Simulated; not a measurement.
# S2CuCr, LDA: a self-consistent calculation at fixed positions

Program: an electronic-structure code (development build), plane waves with its own PAW datasets. The cell matches entry 1525528 of the Crystallography Open Database, at 0.971 times its volume per atom.

## Input

Lengths are in Å, energies in eV and positions fractional. Keys for the starting density, mixing and convergence are left out.

```yaml
crystal:
  lattice:
    - [1.72395807, 0.99533081, 6.16770014]
    - [-1.72395807, 0.99533081, 6.16770014]
    - [0.0, -1.99065171, 6.16770014]
  atoms:
    - { symbol: S, position: [0.735, 0.735, 0.735] }
    - { symbol: S, position: [0.2579, 0.2579, 0.2579] }
    - { symbol: Cu, position: [0.8517, 0.8517, 0.8517], spin: 1, spin_axis: [0.09159, -0.15864, 0.98308] }
    - { symbol: Cr, position: [0.0, 0.0, 0.0], spin: 3, spin_axis: [0.21256, 0.61361, -0.76046] }
kpoints:
  mp_grid: { grid: [6, 6, 6], shift: [0.5, 0.5, 0.5] }
magnetization:
  noncollinear: true
  spin_orbit: false
scf:
  occupations: { method: fermi_dirac }
hamiltonian:
  pseudopotentials: { kind: paw }
  xc: lda
basis:
  ecutwfc: 420
```

## Result

- Free energy: -11619.6796 eV per cell, -2904.9199 eV per atom (its zero depends on the PAW datasets)
- Energy extrapolated to zero smearing: -11619.6626 eV per cell
- Valence electrons: 45
- k-points at the start of the run: 28
- Spin: spinor wavefunctions
- Total spin moment of the cell: about (0.6, 1.8, -2.1) μB

Electrons near each atom are the smooth valence density's integral over a sphere (radii in Å: S 1.32, Cu 1.40, Cr 1.40). The spheres may overlap, only waves up to 11 Å⁻¹ are summed, and the values aren't ionic charges. The spin moments are the program's own, under a smooth weight round each atom that overlaps its neighbours', so an atom can show some of a neighbour's spin and they needn't add up to the total.

| Atom | Electrons | Spin moment (x, y, z), μB |
|---|---|---|
| S 1 | 5.53 | 0.01, 0.03, -0.04 |
| S 2 | 5.53 | 0.01, 0.04, -0.05 |
| Cu 3 | 18.71 | 0.01, 0.02, -0.02 |
| Cr 4 | 13.55 | 0.53, 1.52, -1.86 |

Long-wave Fourier components of the smooth valence density, as its integral over the cell times exp(-iG·r), in electrons:

| h k l | d, Å | Re | Im |
|---|---|---|---|
| 1 1 1 | 6.168 | -2.01 | 6.10 |
| 2 2 2 | 3.084 | 16.0 | -10.1 |
| 0 1 0 | 2.948 | 17.5 | 11.6 |
| 1 0 0 | 2.948 | 17.5 | 11.6 |
| 0 0 1 | 2.948 | 17.5 | 11.6 |
| 0 1 1 | 2.842 | 0.26 | 13.4 |
| 1 1 0 | 2.842 | 0.26 | 13.4 |
| 1 0 1 | 2.842 | 0.26 | 13.4 |
| 1 2 1 | 2.509 | 0.54 | -7.03 |
| 2 1 1 | 2.509 | 0.54 | -7.03 |
| 1 1 2 | 2.509 | 0.54 | -7.03 |
| 1 2 2 | 2.324 | 5.96 | -12.8 |
| 2 2 1 | 2.324 | 5.96 | -12.8 |
| 2 1 2 | 2.324 | 5.96 | -12.8 |

This state isn't known to be the ground state.
